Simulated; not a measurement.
# ErF3, a composed functional: a self-consistent calculation at fixed positions

Program: an electronic-structure code (development build), plane waves with its own PAW datasets. The cell is a crystal's, with a point defect. It was generated, and needn't be a real material.

## Input

Lengths are in Å, energies in eV and positions fractional. Keys for the starting density, mixing and convergence are left out.

```yaml
crystal:
  lattice:
    - [3.918592, 0.028147, 0.015554]
    - [0.028147, 3.910329, -0.018544]
    - [0.015554, -0.018544, 3.953679]
  atoms:
    - { symbol: Er, position: [0.486954, 0.478718, 0.50675] }
    - { symbol: F, position: [0.491796, 0.991646, 0.985052] }
    - { symbol: F, position: [0.027985, 0.482074, 0.966531] }
    - { symbol: F, position: [0.007496, 0.966513, 0.502413] }
kpoints:
  mp_grid: { grid: [5, 5, 5], shift: [0.0, 0.5, 0.0] }
magnetization:
  spin_polarized: false
scf:
  occupations: { method: fermi_dirac, width: 0.0422 }
  lower_state_search: standard
hamiltonian:
  pseudopotentials: { kind: paw }
  xc: { exchange: r2scan, correlation: pbe }
basis:
  ecutwfc: 500
```

## Result

- Free energy: -14527.6187 eV per cell, -3631.9047 eV per atom (its zero depends on the PAW datasets)
- Energy extrapolated to zero smearing: -14527.5361 eV per cell
- Valence electrons: 43
- k-points at the start of the run: 63
- Spin: not polarised

Electrons near each atom are the smooth valence density's integral over a sphere (radii in Å: Er 1.40, F 0.96). The spheres may overlap, only waves up to 11 Å⁻¹ are summed, and the values aren't ionic charges.

| Atom | Electrons |
|---|---|
| Er 1 | 19.38 |
| F 2 | 6.66 |
| F 3 | 6.66 |
| F 4 | 6.67 |

Long-wave Fourier components of the smooth valence density, as the integral over the cell of the density times exp(-iG·r), in electrons:

| h k l | d, Å | Re | Im |
|---|---|---|---|
| 0 0 1 | 3.954 | -10.4 | 2.70 |
| 1 0 0 | 3.918 | -10.2 | -3.06 |
| 0 1 0 | 3.910 | -10.1 | -1.26 |
| 1 0 1 | 2.794 | 8.54 | 0.29 |
| 0 1 -1 | 2.793 | 8.42 | 1.53 |
| 1 1 0 | 2.788 | 8.13 | 3.63 |
| 1 0 -1 | 2.772 | 7.95 | 0.10 |
| 0 1 1 | 2.767 | 8.69 | -0.71 |
| 1 -1 0 | 2.748 | 8.41 | -0.54 |
| 1 1 -1 | 2.280 | -24.8 | -2.59 |
| 1 1 1 | 2.277 | -25.0 | -4.26 |
| 1 -1 1 | 2.269 | -25.0 | 2.26 |
| 1 -1 -1 | 2.244 | -24.3 | 3.79 |
| 0 0 2 | 1.977 | 21.4 | 1.37 |

This state isn't known to be the ground state. Spin polarisation was switched off, and a magnetic state may lie much lower.
